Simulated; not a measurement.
# Hg5Y, PBE: a self-consistent calculation at fixed positions

Program: an electronic-structure code (development build), plane waves with its own PAW datasets. The cell is a known structure type with other elements put in, then strained and with its atoms displaced. It was generated, and needn't be a real material.

## Input

Lengths are in Å, energies in eV and positions fractional. Keys for the starting density, mixing and convergence are left out.

```yaml
crystal:
  lattice:
    - [6.224254, -0.100702, -0.025457]
    - [-3.199338, 5.371489, 0.095809]
    - [-0.020839, 0.078529, 5.082284]
  atoms:
    - { symbol: Hg, position: [0.518092, 0.004047, 0.434115] }
    - { symbol: Hg, position: [0.495857, 0.505187, 0.438375] }
    - { symbol: Hg, position: [0.971962, 0.545158, 0.46137] }
    - { symbol: Hg, position: [0.289596, 0.664149, 0.057354] }
    - { symbol: Hg, position: [0.685411, 0.3689, 0.980548] }
    - { symbol: "Y", position: [0.981883, 0.021538, 0.038899] }
kpoints:
  mp_grid: { grid: [4, 4, 4], shift: [0.5, 0.5, 0.0] }
magnetization:
  spin_polarized: false
scf:
  occupations: { method: fermi_dirac }
  lower_state_search: "off"
hamiltonian:
  pseudopotentials: { kind: paw }
  xc: pbe
basis:
  ecutwfc: 420
```

## Result

- Free energy: -72914.8412 eV per cell, -12152.4735 eV per atom (its zero depends on the PAW datasets)
- Energy extrapolated to zero smearing: -72914.7857 eV per cell
- Valence electrons: 111
- k-points at the start of the run: 32
- Spin: not polarised

Electrons near each atom are the smooth valence density's integral over a sphere (radii in Å: Hg 1.40, Y 1.40). The spheres may overlap, only waves up to 11 Å⁻¹ are summed, and the values aren't ionic charges.

| Atom | Electrons |
|---|---|
| Hg 1 | 18.58 |
| Hg 2 | 18.58 |
| Hg 3 | 18.62 |
| Hg 4 | 18.67 |
| Hg 5 | 18.57 |
| Y 6 | 8.61 |

Long-wave Fourier components of the smooth valence density, as its integral over the cell times exp(-iG·r), in electrons:

| h k l | d, Å | Re | Im |
|---|---|---|---|
| 1 -1 0 | 5.447 | -26.4 | -6.55 |
| 0 1 0 | 5.317 | -28.6 | 5.89 |
| 1 0 0 | 5.296 | -20.0 | 4.52 |
| 0 0 1 | 5.080 | -7.14 | -22.8 |
| 1 -1 -1 | 3.757 | -1.99 | -2.54 |
| 0 1 1 | 3.731 | 9.45 | -0.95 |
| 1 0 1 | 3.683 | 4.50 | 3.96 |
| 1 -1 1 | 3.675 | 7.76 | 7.04 |
| 1 0 -1 | 3.650 | 14.9 | -9.59 |
| 0 1 -1 | 3.618 | -3.55 | -6.54 |
| 1 -2 0 | 3.124 | 13.3 | 17.6 |
| 2 -1 0 | 3.111 | 18.3 | -3.05 |
| 1 1 0 | 3.038 | 16.7 | 2.35 |
| 2 -2 0 | 2.724 | 25.8 | 7.66 |

This state isn't known to be the ground state.
